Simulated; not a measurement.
# F6CrHg, RPBE: a self-consistent calculation at fixed positions

Program: an electronic-structure code (development build), plane waves with its own PAW datasets. The cell is strained, with displaced atoms. It was generated, and needn't be a real material.

## Input

Lengths are in Å, energies in eV and positions fractional. Keys for the starting density, mixing and convergence are left out.

```yaml
crystal:
  lattice:
    - [5.232224, -0.056835, 0.022801]
    - [-2.665332, 4.61349, 0.038717]
    - [0.053956, -3.003051, 4.746132]
  atoms:
    - { symbol: F, position: [0.230965, 0.857066, 0.791581] }
    - { symbol: F, position: [0.930092, 0.173641, 0.785441] }
    - { symbol: F, position: [0.625355, 0.559158, 0.777178] }
    - { symbol: F, position: [0.760927, 0.134773, 0.205177] }
    - { symbol: F, position: [0.070783, 0.829432, 0.210407] }
    - { symbol: F, position: [0.395409, 0.461279, 0.224543] }
    - { symbol: Cr, position: [0.001644, 0.997191, 0.000134] }
    - { symbol: Hg, position: [0.5034, 0.000864, 0.502157] }
kpoints:
  mp_grid: { grid: [4, 5, 4], shift: [0.5, 0.5, 0.5] }
magnetization:
  spin_polarized: false
scf:
  occupations: { method: methfessel_paxton, width: 0.1603 }
  lower_state_search: "off"
hamiltonian:
  pseudopotentials: { kind: paw }
  xc: rpbe
basis:
  ecutwfc: 420
```

## Result

- Free energy: -22071.4402 eV per cell, -2758.9300 eV per atom (its zero depends on the PAW datasets)
- Energy extrapolated to zero smearing: -22071.4235 eV per cell
- Valence electrons: 76
- k-points at the start of the run: 40
- Spin: not polarised

Electrons near each atom are the smooth valence density's integral over a sphere (radii in Å: F 0.96, Cr 1.40, Hg 1.40). The spheres may overlap, only waves up to 11 Å⁻¹ are summed, and the values aren't ionic charges.

| Atom | Electrons |
|---|---|
| F 1 | 6.69 |
| F 2 | 6.66 |
| F 3 | 6.66 |
| F 4 | 6.68 |
| F 5 | 6.67 |
| F 6 | 6.65 |
| Cr 7 | 14.16 |
| Hg 8 | 18.34 |

Long-wave Fourier components of the smooth valence density, as its integral over the cell times exp(-iG·r), in electrons:

| h k l | d, Å | Re | Im |
|---|---|---|---|
| 0 0 1 | 4.779 | 3.75 | 0.26 |
| 1 -1 0 | 4.372 | -1.30 | -0.04 |
| 0 1 -1 | 4.338 | -0.81 | 0.34 |
| 1 0 0 | 4.318 | -1.46 | 0.84 |
| 0 1 0 | 3.901 | 27.1 | 0.98 |
| 1 -1 1 | 3.858 | 26.0 | -0.95 |
| 1 0 -1 | 3.780 | 27.4 | -0.91 |
| 1 0 1 | 2.830 | 20.7 | 0.43 |
| 1 -1 -1 | 2.828 | 19.2 | -0.24 |
| 0 1 -2 | 2.793 | 20.7 | 0.18 |
| 1 -2 1 | 2.664 | 6.38 | -0.98 |
| 2 -1 0 | 2.616 | 3.56 | -0.67 |
| 1 1 -1 | 2.614 | 4.61 | 0.85 |
| 0 1 1 | 2.455 | -2.98 | 0.49 |

This state isn't known to be the ground state.
